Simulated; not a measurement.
# V2Cd2Cu2O8Zn, r2SCAN: a self-consistent calculation at fixed positions

Program: an electronic-structure code (development build), plane waves with its own PAW datasets. The cell is a crystal's, with a point defect. It was generated, and needn't be a real material.

## Input

Lengths are in Å, energies in eV and positions fractional. Keys for the starting density, mixing and convergence are left out.

```yaml
crystal:
  lattice:
    - [2.916445, 4.417607, -0.067879]
    - [3.161522, -4.577693, -0.047741]
    - [0.129555, 0.014739, -6.862064]
  atoms:
    - { symbol: V, position: [0.353581, 0.634865, 0.250671] }
    - { symbol: V, position: [0.650635, 0.383899, 0.762023] }
    - { symbol: Cd, position: [0.991077, 0.983491, 0.497447] }
    - { symbol: Cd, position: [0.99787, 0.988716, 0.010428] }
    - { symbol: Cu, position: [0.684278, 0.322959, 0.25135] }
    - { symbol: Cu, position: [0.307698, 0.692571, 0.758178] }
    - { symbol: O, position: [0.707031, 0.749167, 0.258223] }
    - { symbol: O, position: [0.293434, 0.244009, 0.748817] }
    - { symbol: O, position: [0.773383, 0.717497, 0.759393] }
    - { symbol: O, position: [0.23396, 0.28131, 0.250558] }
    - { symbol: O, position: [0.249684, 0.748334, 0.470005] }
    - { symbol: O, position: [0.734686, 0.259479, 0.965588] }
    - { symbol: O, position: [0.759338, 0.273945, 0.55155] }
    - { symbol: O, position: [0.231239, 0.732576, 0.04995] }
    - { symbol: Zn, position: [0.551184, 0.967376, 0.959689] }
kpoints:
  mp_grid: { grid: [4, 4, 3], shift: [0.0, 0.5, 0.5] }
magnetization:
  spin_polarized: false
scf:
  occupations: { method: fermi_dirac }
  lower_state_search: "off"
hamiltonian:
  pseudopotentials: { kind: paw }
  xc: r2scan
basis:
  ecutwfc: 500
```

## Result

- Free energy: -43504.9077 eV per cell, -2900.3272 eV per atom (its zero depends on the PAW datasets)
- Energy extrapolated to zero smearing: -43504.8141 eV per cell
- Valence electrons: 164
- k-points at the start of the run: 24
- Spin: not polarised

Electrons near each atom are the smooth valence density's integral over a sphere (radii in Å: V 1.40, Cd 1.40, Cu 1.40, O 0.95, Zn 1.40). The spheres may overlap, only waves up to 11 Å⁻¹ are summed, and the values aren't ionic charges.

| Atom | Electrons |
|---|---|
| V 1 | 14.24 |
| V 2 | 14.68 |
| Cd 3 | 18.59 |
| Cd 4 | 18.80 |
| Cu 5 | 18.35 |
| Cu 6 | 18.60 |
| O 7 | 5.72 |
| O 8 | 5.67 |
| O 9 | 5.73 |
| O 10 | 5.65 |
| O 11 | 5.69 |
| O 12 | 6.07 |
| O 13 | 5.67 |
| O 14 | 5.88 |
| Zn 15 | 13.54 |

Long-wave Fourier components of the smooth valence density, as its integral over the cell times exp(-iG·r), in electrons:

| h k l | d, Å | Re | Im |
|---|---|---|---|
| 0 0 1 | 6.858 | 12.0 | 1.44 |
| 0 1 0 | 5.159 | 11.7 | 6.62 |
| 1 0 0 | 4.908 | -2.50 | 4.18 |
| 1 -1 0 | 4.493 | -3.03 | -0.34 |
| 0 1 1 | 4.181 | -2.49 | 3.36 |
| 0 1 -1 | 4.066 | 19.1 | -0.38 |
| 1 0 1 | 4.057 | -1.47 | -0.15 |
| 1 0 -1 | 3.929 | -17.4 | 5.02 |
| 1 -1 1 | 3.768 | -7.20 | -0.64 |
| 1 -1 -1 | 3.748 | -9.24 | 8.19 |
| 0 0 2 | 3.429 | -14.3 | 5.30 |
| 1 1 0 | 3.034 | 63.9 | 2.70 |
| 0 1 2 | 2.895 | 54.0 | 4.30 |
| 1 0 2 | 2.857 | 38.9 | -3.82 |

This state isn't known to be the ground state.
